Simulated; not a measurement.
# RbCa2Nb3F10, r2SCAN: a self-consistent calculation at fixed positions

Program: an electronic-structure code (development build), plane waves with its own PAW datasets. The cell is a known structure type with other elements put in, at an estimated volume. It was generated, and needn't be a real material.

## Input

Lengths are in Å, energies in eV and positions fractional. Keys for the starting density, mixing and convergence are left out.

```yaml
crystal:
  lattice:
    - [4.080039, 0.0, 0.0]
    - [0.0, 4.080039, 0.0]
    - [0.0, 0.0, 15.766305]
  atoms:
    - { symbol: Rb, position: [0.5, 0.5, 0.5] }
    - { symbol: Ca, position: [0.5, 0.5, 0.14706] }
    - { symbol: Ca, position: [0.5, 0.5, 0.85294] }
    - { symbol: Nb, position: [0.0, 0.0, 0.0] }
    - { symbol: Nb, position: [0.0, 0.0, 0.28537] }
    - { symbol: Nb, position: [0.0, 0.0, 0.71463] }
    - { symbol: F, position: [0.0, 0.5, 0.0] }
    - { symbol: F, position: [0.5, 0.0, 0.0] }
    - { symbol: F, position: [0.0, 0.0, 0.1258] }
    - { symbol: F, position: [0.0, 0.0, 0.8742] }
    - { symbol: F, position: [0.0, 0.5, 0.2599] }
    - { symbol: F, position: [0.5, 0.0, 0.2599] }
    - { symbol: F, position: [0.0, 0.5, 0.7401] }
    - { symbol: F, position: [0.5, 0.0, 0.7401] }
    - { symbol: F, position: [0.0, 0.0, 0.396] }
    - { symbol: F, position: [0.0, 0.0, 0.604] }
kpoints:
  mp_grid: { grid: [5, 5, 2], shift: [0.5, 0.5, 0.0] }
magnetization:
  spin_polarized: false
scf:
  occupations: { method: fermi_dirac }
  lower_state_search: "off"
hamiltonian:
  pseudopotentials: { kind: paw }
  xc: r2scan
basis:
  ecutwfc: 500
```

## Result

- Free energy: -28713.8615 eV per cell, -1794.6163 eV per atom (its zero depends on the PAW datasets)
- Energy extrapolated to zero smearing: -28713.5627 eV per cell
- Valence electrons: 138
- k-points at the start of the run: 12
- Spin: not polarised

Electrons near each atom are the smooth valence density's integral over a sphere (radii in Å: Rb 1.40, Ca 1.40, Nb 1.40, F 0.96). The spheres may overlap, only waves up to 11 Å⁻¹ are summed, and the values aren't ionic charges.

| Atom | Electrons |
|---|---|
| Rb 1 | 7.45 |
| Ca 2 | 8.33 |
| Ca 3 | 8.33 |
| Nb 4 | 12.05 |
| Nb 5 | 12.18 |
| Nb 6 | 12.18 |
| F 7 | 6.81 |
| F 8 | 6.81 |
| F 9 | 6.78 |
| F 10 | 6.78 |
| F 11 | 6.80 |
| F 12 | 6.80 |
| F 13 | 6.80 |
| F 14 | 6.80 |
| F 15 | 6.86 |
| F 16 | 6.86 |

Long-wave Fourier components of the smooth valence density, as its integral over the cell times exp(-iG·r), in electrons:

| h k l | d, Å | Re | Im |
|---|---|---|---|
| 0 0 1 | 15.766 | 21.0 | 0.00 |
| 0 0 2 | 7.883 | -16.4 | 0.00 |
| 0 0 3 | 5.255 | 15.2 | 0.00 |
| 0 1 0 | 4.080 | 31.7 | 0.00 |
| 1 0 0 | 4.080 | 31.7 | 0.00 |
| 0 1 1 | 3.950 | 1.17 | 0.00 |
| 0 1 -1 | 3.950 | 1.17 | 0.00 |
| 1 0 1 | 3.950 | 1.17 | 0.00 |
| 1 0 -1 | 3.950 | 1.17 | 0.00 |
| 0 0 4 | 3.942 | 26.7 | 0.00 |
| 0 1 2 | 3.623 | -5.04 | 0.00 |
| 0 1 -2 | 3.623 | -5.04 | 0.00 |
| 1 0 2 | 3.623 | -5.04 | 0.00 |
| 1 0 -2 | 3.623 | -5.04 | 0.00 |

This state isn't known to be the ground state.
